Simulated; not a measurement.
# B4Fe2H4, r2SCAN: a self-consistent calculation at fixed positions

Program: an electronic-structure code (development build), plane waves with its own PAW datasets. The cell is a slab in vacuum. It was generated, and needn't be a real material.

## Input

Lengths are in Å, energies in eV and positions fractional. Keys for the starting density, mixing and convergence are left out.

```yaml
crystal:
  lattice:
    - [2.669425, 0.0, 0.0]
    - [-0.067823, 4.700549, 0.0]
    - [0.0, 0.0, 21.42386146]
  atoms:
    - { symbol: B, position: [0.042988, 0.419375, 0.60324613] }
    - { symbol: B, position: [0.026806, 0.120493, 0.49194115] }
    - { symbol: B, position: [0.997258, 0.616761, 0.42316122] }
    - { symbol: B, position: [0.026431, 0.924012, 0.53382038] }
    - { symbol: Fe, position: [0.004778, 0.002532, 0.39675387] }
    - { symbol: Fe, position: [0.016014, 0.519234, 0.5086438] }
    - { symbol: H, position: [0.517259, 0.196731, 0.54852005] }
    - { symbol: H, position: [0.51553, 0.324465, 0.43918153] }
    - { symbol: H, position: [0.508007, 0.827528, 0.46994382] }
    - { symbol: H, position: [0.483933, 0.705627, 0.58065341] }
kpoints:
  mp_grid: { grid: [7, 4, 1], shift: [0.0, 0.5, 0.0] }
magnetization:
  spin_polarized: false
scf:
  occupations: { method: fermi_dirac }
  lower_state_search: "off"
hamiltonian:
  pseudopotentials: { kind: paw }
  xc: r2scan
efield:
  axis: 3
  dipole_correction: true
  amplitude: -0.005
basis:
  ecutwfc: 500
```

## Result

- Free energy: -9642.3571 eV per cell, -964.2357 eV per atom (its zero depends on the PAW datasets)
- Energy extrapolated to zero smearing: -9642.2767 eV per cell
- Valence electrons: 48
- k-points at the start of the run: 14
- Spin: not polarised

Electrons near each atom are the smooth valence density's integral over a sphere (radii in Å: B 1.15, Fe 1.40, H 0.66). The spheres may overlap, only waves up to 11 Å⁻¹ are summed, and the values aren't ionic charges.

| Atom | Electrons |
|---|---|
| B 1 | 2.20 |
| B 2 | 3.62 |
| B 3 | 2.77 |
| B 4 | 3.35 |
| Fe 5 | 15.71 |
| Fe 6 | 16.60 |
| H 7 | 0.54 |
| H 8 | 0.53 |
| H 9 | 0.53 |
| H 10 | 0.51 |

Long-wave Fourier components of the smooth valence density, as its integral over the cell times exp(-iG·r), in electrons:

| h k l | d, Å | Re | Im |
|---|---|---|---|
| 0 0 1 | 21.424 | -43.0 | -7.61 |
| 0 0 2 | 10.712 | 30.2 | 11.7 |
| 0 0 3 | 7.141 | -15.1 | -10.3 |
| 0 0 4 | 5.356 | 3.50 | 4.02 |
| 0 1 0 | 4.700 | 0.21 | 1.43 |
| 0 1 1 | 4.591 | 2.57 | -10.4 |
| 0 1 -1 | 4.591 | 1.38 | 7.50 |
| 0 1 2 | 4.304 | -8.37 | 15.5 |
| 0 1 -2 | 4.304 | -6.72 | -12.6 |
| 0 0 5 | 4.285 | 1.10 | 4.46 |
| 0 1 3 | 3.926 | 14.6 | -14.8 |
| 0 1 -3 | 3.926 | 13.4 | 12.1 |
| 0 0 6 | 3.571 | 1.18 | -11.8 |
| 0 1 4 | 3.533 | -18.5 | 8.92 |

This state isn't known to be the ground state.
